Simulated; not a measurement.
# Cs2Cl6Tl2, LDA: a self-consistent calculation at fixed positions

Program: an electronic-structure code (development build), plane waves with its own PAW datasets. The cell is a known structure type with other elements put in, then strained and with its atoms displaced. It was generated, and needn't be a real material.

## Input

Lengths are in Å, energies in eV and positions fractional. Keys for the starting density, mixing and convergence are left out.

```yaml
crystal:
  lattice:
    - [7.680889, 0.144527, -0.094256]
    - [-3.715281, 6.605068, 0.023152]
    - [-0.080647, -0.023688, 6.768917]
  atoms:
    - { symbol: Cs, position: [0.649818, 0.290757, 0.243096] }
    - { symbol: Cs, position: [0.30937, 0.657478, 0.754274] }
    - { symbol: Cl, position: [0.163062, 0.831122, 0.262269] }
    - { symbol: Cl, position: [0.321784, 0.171274, 0.744136] }
    - { symbol: Cl, position: [0.148332, 0.331549, 0.25289] }
    - { symbol: Cl, position: [0.841796, 0.155584, 0.745351] }
    - { symbol: Cl, position: [0.673385, 0.833436, 0.228217] }
    - { symbol: Cl, position: [0.855333, 0.653517, 0.759385] }
    - { symbol: Tl, position: [0.010294, 0.996378, 0.000585] }
    - { symbol: Tl, position: [0.997249, 0.002046, 0.478954] }
kpoints:
  mp_grid: { grid: [3, 3, 3], shift: [0.0, 0.0, 0.5] }
magnetization:
  spin_polarized: false
scf:
  occupations: { method: fermi_dirac }
  lower_state_search: "off"
hamiltonian:
  pseudopotentials: { kind: paw }
  xc: lda
basis:
  ecutwfc: 420
```

## Result

- Free energy: -39578.8462 eV per cell, -3957.8846 eV per atom (its zero depends on the PAW datasets)
- Energy extrapolated to zero smearing: -39578.7486 eV per cell
- Valence electrons: 86
- k-points at the start of the run: 14
- Spin: not polarised

Electrons near each atom are the smooth valence density's integral over a sphere (radii in Å: Cs 1.40, Cl 1.28, Tl 1.40). The spheres may overlap, only waves up to 11 Å⁻¹ are summed, and the values aren't ionic charges.

| Atom | Electrons |
|---|---|
| Cs 1 | 6.65 |
| Cs 2 | 6.65 |
| Cl 3 | 6.14 |
| Cl 4 | 6.12 |
| Cl 5 | 6.13 |
| Cl 6 | 6.13 |
| Cl 7 | 6.13 |
| Cl 8 | 6.10 |
| Tl 9 | 11.22 |
| Tl 10 | 11.23 |

Long-wave Fourier components of the smooth valence density, as its integral over the cell times exp(-iG·r), in electrons:

| h k l | d, Å | Re | Im |
|---|---|---|---|
| 0 0 1 | 6.767 | 0.80 | -1.37 |
| 1 0 0 | 6.764 | 24.2 | -1.61 |
| 0 1 0 | 6.674 | 22.6 | -0.91 |
| 1 -1 0 | 6.548 | 19.6 | -0.11 |
| 1 0 -1 | 4.843 | -2.15 | 0.34 |
| 0 1 -1 | 4.767 | 0.39 | 4.30 |
| 1 -1 -1 | 4.747 | -0.20 | 0.17 |
| 0 1 1 | 4.737 | -0.79 | -1.97 |
| 1 0 1 | 4.727 | 0.97 | 0.95 |
| 1 -1 1 | 4.666 | 1.06 | -1.36 |
| 1 1 0 | 3.913 | 16.5 | 2.19 |
| 2 -1 0 | 3.838 | 16.1 | -0.45 |
| 1 -2 0 | 3.788 | 16.2 | 0.03 |
| 1 1 -1 | 3.414 | -0.98 | 0.68 |

This state isn't known to be the ground state.
